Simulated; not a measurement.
# FeSm2, PBE +U: a self-consistent calculation at fixed positions

Program: an electronic-structure code (development build), plane waves with its own PAW datasets. The cell is a known structure type with other elements put in, at an estimated volume. It was generated, and needn't be a real material.

## Input

Lengths are in Å, energies in eV and positions fractional. Keys for the starting density, mixing and convergence are left out.

```yaml
crystal:
  lattice:
    - [1.87779677, 3.2524353, 0.0]
    - [-1.87779677, 3.2524353, 0.0]
    - [0.0, -2.16829088, 6.0585808]
  atoms:
    - { symbol: Fe, position: [0.0, 0.0, 0.0] }
    - { symbol: Sm, position: [0.58793, 0.58794, 0.7638] }
    - { symbol: Sm, position: [0.41207, 0.41206, 0.2362] }
kpoints:
  mp_grid: { grid: [6, 6, 3], shift: [0.5, 0.5, 0.5] }
magnetization:
  spin_polarized: true
scf:
  occupations: { method: fermi_dirac, width: 0.016 }
hamiltonian:
  pseudopotentials: { kind: paw }
  xc: pbe
  hubbard:
    projectors: atomic
    sites:
      - { species: Fe, l: d, u: 6.71, j: 0.84 }
      - { species: Sm, l: f, u: 4.5, j: 0.42 }
basis:
  ecutwfc: 420
```

## Result

- Free energy: -20963.3547 eV per cell, -6987.7849 eV per atom (its zero depends on the PAW datasets)
- Energy extrapolated to zero smearing: -20963.3538 eV per cell
- Valence electrons: 48
- k-points at the start of the run: 33
- Spin: collinear
- Total spin moment of the cell: about 10.1 μB

Electrons near each atom are the smooth valence density's integral over a sphere (radii in Å: Fe 1.40, Sm 1.40). The spheres may overlap, only waves up to 11 Å⁻¹ are summed, and the values aren't ionic charges. The spin moments are the program's own, from other spheres that don't overlap.

| Atom | Electrons | Spin moment, μB |
|---|---|---|
| Fe 1 | 16.06 | -1.96 |
| Sm 2 | 14.04 | 5.65 |
| Sm 3 | 14.04 | 5.65 |

Long-wave Fourier components of the smooth valence density, as its integral over the cell times exp(-iG·r), in electrons:

| h k l | d, Å | Re | Im |
|---|---|---|---|
| 0 0 1 | 6.059 | 17.0 | 0.00 |
| 0 1 0 | 3.202 | -3.89 | 0.00 |
| 1 0 0 | 3.202 | -3.89 | 0.00 |
| 1 1 -1 | 3.202 | -3.89 | 0.00 |
| 0 1 -1 | 3.062 | 19.7 | 0.00 |
| 1 0 -1 | 3.062 | 19.7 | 0.00 |
| 1 1 0 | 3.062 | 19.7 | 0.00 |
| 0 0 2 | 3.029 | -5.87 | 0.00 |
| 0 1 1 | 2.645 | 1.43 | 0.00 |
| 1 0 1 | 2.645 | 1.43 | 0.00 |
| 1 1 -2 | 2.645 | 1.44 | 0.00 |
| 0 1 -2 | 2.424 | 22.9 | 0.00 |
| 1 0 -2 | 2.424 | 22.9 | 0.00 |
| 1 1 1 | 2.424 | 22.9 | 0.00 |

This state isn't known to be the ground state. An open f shell has many self-consistent states, and a run often ends in a higher one.
